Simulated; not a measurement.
# Rh4Pr2, PBE: a self-consistent calculation at fixed positions

Program: an electronic-structure code (development build), plane waves with its own PAW datasets. The cell matches entry 1538206 of the Crystallography Open Database, at 0.983 times its volume per atom.

## Input

Lengths are in Å, energies in eV and positions fractional. Keys for the starting density, mixing and convergence are left out.

```yaml
crystal:
  lattice:
    - [0.0, 3.76926892, 3.76926892]
    - [3.76926892, 0.0, 3.76926892]
    - [3.76926892, 3.76926892, 0.0]
  atoms:
    - { symbol: Rh, position: [0.625, 0.625, 0.625], spin: 1.45 }
    - { symbol: Rh, position: [0.125, 0.625, 0.625], spin: 1.45 }
    - { symbol: Rh, position: [0.625, 0.625, 0.125], spin: 1.45 }
    - { symbol: Rh, position: [0.625, 0.125, 0.625], spin: -1.45 }
    - { symbol: Pr, position: [0.0, 0.0, 0.0], spin: 0.0 }
    - { symbol: Pr, position: [0.25, 0.25, 0.25], spin: 0.0 }
kpoints:
  mp_grid: { grid: [4, 4, 4], shift: [0.0, 0.0, 0.0] }
magnetization:
  spin_polarized: true
scf:
  occupations: { method: fermi_dirac }
hamiltonian:
  pseudopotentials: { kind: paw }
  xc: pbe
basis:
  ecutwfc: 420
```

## Result

- Free energy: -39484.8585 eV per cell, -6580.8098 eV per atom (its zero depends on the PAW datasets)
- Energy extrapolated to zero smearing: -39484.6469 eV per cell
- Valence electrons: 94
- k-points at the start of the run: 13
- Spin: collinear
- Total spin moment of the cell: about -3.5 μB

Electrons near each atom are the smooth valence density's integral over a sphere (radii in Å: Rh 1.40, Pr 1.40). The spheres may overlap, only waves up to 11 Å⁻¹ are summed, and the values aren't ionic charges. The spin moments are the program's own, from other spheres that don't overlap.

| Atom | Electrons | Spin moment, μB |
|---|---|---|
| Rh 1 | 16.41 | 0.16 |
| Rh 2 | 16.41 | 0.16 |
| Rh 3 | 16.41 | 0.16 |
| Rh 4 | 16.41 | 0.16 |
| Pr 5 | 10.59 | -1.94 |
| Pr 6 | 10.59 | -1.94 |

Long-wave Fourier components of the smooth valence density, as its integral over the cell times exp(-iG·r), in electrons:

| h k l | d, Å | Re | Im |
|---|---|---|---|
| 0 0 1 | 4.352 | -10.7 | 10.7 |
| 0 1 0 | 4.352 | -10.7 | 10.7 |
| 1 0 0 | 4.352 | -10.7 | 10.7 |
| 1 1 1 | 4.352 | -10.7 | -10.7 |
| 1 2 1 | 2.665 | 9.18 | 0.00 |
| 2 1 1 | 2.665 | 9.18 | 0.00 |
| 0 1 -1 | 2.665 | 9.18 | 0.00 |
| 1 0 -1 | 2.665 | 9.18 | 0.00 |
| 1 1 2 | 2.665 | 9.18 | 0.00 |
| 1 -1 0 | 2.665 | 9.18 | 0.00 |
| 0 1 2 | 2.273 | 14.7 | 14.7 |
| 0 2 1 | 2.273 | 14.7 | 14.7 |
| 1 0 2 | 2.273 | 14.7 | 14.7 |
| 1 1 -1 | 2.273 | 14.7 | -14.7 |

This state isn't known to be the ground state. An open f shell has many self-consistent states, and a run often ends in a higher one.
